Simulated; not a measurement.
# V2Re2Li2O8, PBE +U: a self-consistent calculation at fixed positions

Program: an electronic-structure code (development build), plane waves with its own PAW datasets. The cell is a known structure type with other elements put in, at an estimated volume. It was generated, and needn't be a real material.

## Input

Lengths are in Å, energies in eV and positions fractional. Keys for the starting density, mixing and convergence are left out.

```yaml
crystal:
  lattice:
    - [0.0, 5.83345203, 0.0]
    - [5.67481413, 0.0, 0.0]
    - [2.83740756, 2.91672651, -4.39266004]
  atoms:
    - { symbol: V, position: [0.637, 0.387, 0.226] }
    - { symbol: V, position: [0.363, 0.613, 0.774] }
    - { symbol: Re, position: [0.0, 0.0, 0.0] }
    - { symbol: Re, position: [0.5, 0.0, 0.0] }
    - { symbol: Li, position: [0.0, 0.0, 0.5] }
    - { symbol: Li, position: [0.0, 0.5, 0.5] }
    - { symbol: O, position: [0.285, 0.275, 0.45] }
    - { symbol: O, position: [0.765, 0.275, 0.45] }
    - { symbol: O, position: [0.715, 0.725, 0.55] }
    - { symbol: O, position: [0.235, 0.725, 0.55] }
    - { symbol: O, position: [0.25, 0.23, 0.0] }
    - { symbol: O, position: [0.25, 0.77, 0.0] }
    - { symbol: O, position: [0.75, 0.23, 0.0] }
    - { symbol: O, position: [0.75, 0.77, 0.0] }
kpoints:
  mp_grid: { grid: [4, 4, 4], shift: [0.0, 0.0, 0.0] }
magnetization:
  spin_polarized: true
scf:
  occupations: { method: fermi_dirac }
hamiltonian:
  pseudopotentials: { kind: paw }
  xc: pbe
  hubbard:
    projectors: all-electron-ortho-atomic
    sites: [{ species: V, l: d, u_eff: 3.2 }]
basis:
  ecutwfc: 420
```

## Result

- Free energy: -32504.3623 eV per cell, -2321.7402 eV per atom (its zero depends on the PAW datasets)
- Energy extrapolated to zero smearing: -32504.2591 eV per cell
- Valence electrons: 110
- k-points at the start of the run: 36 (the crystal's symmetry wasn't imposed)
- Spin: collinear
- Total spin moment of the cell: about 0.5 μB

Electrons near each atom are the smooth valence density's integral over a sphere (radii in Å: V 1.40, Re 1.40, Li 1.40, O 0.95). The spheres may overlap, only waves up to 11 Å⁻¹ are summed, and the values aren't ionic charges. The spin moments are the program's own, from other spheres that don't overlap.

| Atom | Electrons | Spin moment, μB |
|---|---|---|
| V 1 | 14.21 | 0.67 |
| V 2 | 14.21 | 0.67 |
| Re 3 | 14.19 | -0.29 |
| Re 4 | 14.19 | -0.29 |
| Li 5 | 3.32 | 0.00 |
| Li 6 | 3.32 | 0.00 |
| O 7 | 5.72 | -0.03 |
| O 8 | 5.72 | -0.03 |
| O 9 | 5.72 | -0.03 |
| O 10 | 5.72 | -0.03 |
| O 11 | 5.91 | -0.07 |
| O 12 | 5.91 | -0.07 |
| O 13 | 5.91 | -0.07 |
| O 14 | 5.91 | -0.07 |

Long-wave Fourier components of the smooth valence density, as its integral over the cell times exp(-iG·r), in electrons:

| h k l | d, Å | Re | Im |
|---|---|---|---|
| 1 0 1 | 4.860 | 10.3 | 0.00 |
| 1 0 0 | 4.860 | -10.3 | 0.00 |
| 0 1 1 | 4.767 | 6.38 | 0.00 |
| 0 1 0 | 4.767 | 6.38 | 0.00 |
| 0 0 1 | 4.393 | 21.1 | 0.00 |
| 1 1 2 | 2.985 | -16.5 | 0.00 |
| 1 -1 -1 | 2.985 | 16.5 | 0.00 |
| 1 -1 1 | 2.985 | -16.5 | 0.00 |
| 1 1 0 | 2.985 | 16.5 | 0.00 |
| 2 0 1 | 2.917 | -4.07 | 0.00 |
| 0 2 1 | 2.837 | 28.2 | 0.00 |
| 1 0 2 | 2.617 | 15.0 | 0.00 |
| 1 0 -1 | 2.617 | -15.0 | 0.00 |
| 0 1 2 | 2.602 | 31.3 | 0.00 |

This state isn't known to be the ground state.
